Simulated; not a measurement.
# Pd6Sc2O4SmClBi2, r2SCAN: a self-consistent calculation at fixed positions

Program: an electronic-structure code (development build), plane waves with its own PAW datasets. The cell is a stack of two films. It was generated, and needn't be a real material.

## Input

Lengths are in Å, energies in eV and positions fractional. Keys for the starting density, mixing and convergence are left out.

```yaml
crystal:
  lattice:
    - [3.908662, 0.01881, -0.003055]
    - [0.01881, 3.923337, 0.01407]
    - [-0.013844, 0.063769, 17.887293]
  atoms:
    - { symbol: Pd, position: [0.623717, 0.586055, 0.056235] }
    - { symbol: Pd, position: [0.626579, 0.586275, 0.282442] }
    - { symbol: Pd, position: [0.140128, 0.074057, 0.060586] }
    - { symbol: Pd, position: [0.146368, 0.088043, 0.2875] }
    - { symbol: Pd, position: [0.145825, 0.590423, 0.170732] }
    - { symbol: Pd, position: [0.151073, 0.575761, 0.395871] }
    - { symbol: Sc, position: [0.637204, 0.092536, 0.164423] }
    - { symbol: Sc, position: [0.643061, 0.089354, 0.398439] }
    - { symbol: O, position: [0.770261, 0.285845, 0.587947] }
    - { symbol: O, position: [0.260309, 0.778876, 0.589053] }
    - { symbol: O, position: [0.764761, 0.292951, 0.745821] }
    - { symbol: O, position: [0.242779, 0.779361, 0.746353] }
    - { symbol: Sm, position: [0.251998, 0.298698, 0.6687] }
    - { symbol: Cl, position: [0.242753, 0.302024, 0.917882] }
    - { symbol: Bi, position: [0.765507, 0.78727, 0.52709] }
    - { symbol: Bi, position: [0.750118, 0.79773, 0.8059] }
kpoints:
  mp_grid: { grid: [5, 5, 1], shift: [0.5, 0.0, 0.5] }
magnetization:
  spin_polarized: false
scf:
  occupations: { method: fermi_dirac }
  lower_state_search: standard
hamiltonian:
  pseudopotentials: { kind: paw }
  xc: r2scan
basis:
  ecutwfc: 500
```

## Result

- Free energy: -82638.0366 eV per cell, -5164.8773 eV per atom (its zero depends on the PAW datasets)
- Energy extrapolated to zero smearing: -82637.8246 eV per cell
- Valence electrons: 207
- k-points at the start of the run: 13
- Spin: not polarised

Electrons near each atom are the smooth valence density's integral over a sphere (radii in Å: Pd 1.40, Sc 1.40, O 0.95, Sm 1.40, Cl 1.28, Bi 1.40). The spheres may overlap, only waves up to 11 Å⁻¹ are summed, and the values aren't ionic charges.

| Atom | Electrons |
|---|---|
| Pd 1 | 17.25 |
| Pd 2 | 17.43 |
| Pd 3 | 17.31 |
| Pd 4 | 17.43 |
| Pd 5 | 17.44 |
| Pd 6 | 17.43 |
| Sc 7 | 9.67 |
| Sc 8 | 9.69 |
| O 9 | 5.70 |
| O 10 | 5.71 |
| O 11 | 5.73 |
| O 12 | 5.74 |
| Sm 13 | 13.69 |
| Cl 14 | 6.16 |
| Bi 15 | 12.85 |
| Bi 16 | 12.68 |

Long-wave Fourier components of the smooth valence density, as its integral over the cell times exp(-iG·r), in electrons:

| h k l | d, Å | Re | Im |
|---|---|---|---|
| 0 0 1 | 17.887 | -4.79 | -38.0 |
| 0 0 2 | 8.944 | -20.6 | -19.1 |
| 0 0 3 | 5.962 | 11.9 | -20.5 |
| 0 0 4 | 4.472 | -2.02 | -29.3 |
| 0 1 0 | 3.923 | -10.9 | 10.7 |
| 1 0 0 | 3.909 | 6.52 | -8.57 |
| 0 1 1 | 3.838 | 6.56 | 2.79 |
| 0 1 -1 | 3.826 | -3.58 | -11.2 |
| 1 0 -1 | 3.820 | 5.38 | -0.62 |
| 1 0 1 | 3.817 | -11.7 | -6.01 |
| 0 1 2 | 3.602 | -2.96 | 4.97 |
| 1 0 -2 | 3.584 | 6.19 | 6.57 |
| 0 1 -2 | 3.583 | 9.68 | 2.86 |
| 1 0 2 | 3.579 | -7.52 | 7.55 |

This state isn't known to be the ground state.
